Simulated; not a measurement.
# Mg, r2SCAN: a self-consistent calculation at fixed positions

Program: an electronic-structure code (development build), plane waves with its own PAW datasets. The system is an isolated atom, molecule or cluster in a periodic box.

## Input

Lengths are in Å, energies in eV and positions fractional. Keys for the starting density, mixing and convergence are left out.

```yaml
crystal:
  lattice:
    - [11.86305, 0.0, 0.0]
    - [0.0, 8.493818, 0.0]
    - [0.0, 0.0, 10.908443]
  atoms:
    - { symbol: Mg, position: [0.727318, 0.843738, 0.872178] }
kpoints:
  mp_grid: { grid: [1, 1, 1], shift: [0.0, 0.0, 0.0] }
magnetization:
  spin_polarized: false
scf:
  occupations: { method: fermi_dirac }
  lower_state_search: "off"
hamiltonian:
  pseudopotentials: { kind: paw }
  xc: r2scan
basis:
  ecutwfc: 500
```

## Result

- Free energy: -1924.7102 eV per cell, -1924.7102 eV per atom (its zero depends on the PAW datasets)
- Energy extrapolated to zero smearing: -1924.7102 eV per cell
- Valence electrons: 10
- k-points at the start of the run: 1
- Spin: not polarised

Electrons near each atom are the smooth valence density's integral over a sphere (radii in Å: Mg 1.40). The spheres may overlap, only waves up to 11 Å⁻¹ are summed, and the values aren't ionic charges.

| Atom | Electrons |
|---|---|
| Mg 1 | 8.68 |

Long-wave Fourier components of the smooth valence density, as its integral over the cell times exp(-iG·r), in electrons:

| h k l | d, Å | Re | Im |
|---|---|---|---|
| 1 0 0 | 11.863 | -1.37 | 9.54 |
| 0 0 1 | 10.908 | 6.66 | 6.89 |
| 0 1 0 | 8.494 | 5.18 | 7.76 |
| 1 0 1 | 8.030 | -7.52 | 5.43 |
| 1 0 -1 | 8.030 | 5.69 | 7.32 |
| 1 1 0 | 6.906 | -8.16 | 3.91 |
| 1 -1 0 | 6.906 | 6.74 | 6.05 |
| 0 1 1 | 6.702 | -1.91 | 8.80 |
| 0 1 -1 | 6.702 | 8.86 | 1.60 |
| 2 0 0 | 5.931 | -8.44 | -2.47 |
| 1 1 1 | 5.835 | -8.21 | -3.06 |
| 1 1 -1 | 5.835 | -2.77 | 8.31 |
| 1 -1 1 | 5.835 | 0.32 | 8.75 |
| 1 -1 -1 | 5.835 | 8.74 | -0.63 |

This state isn't known to be the ground state.
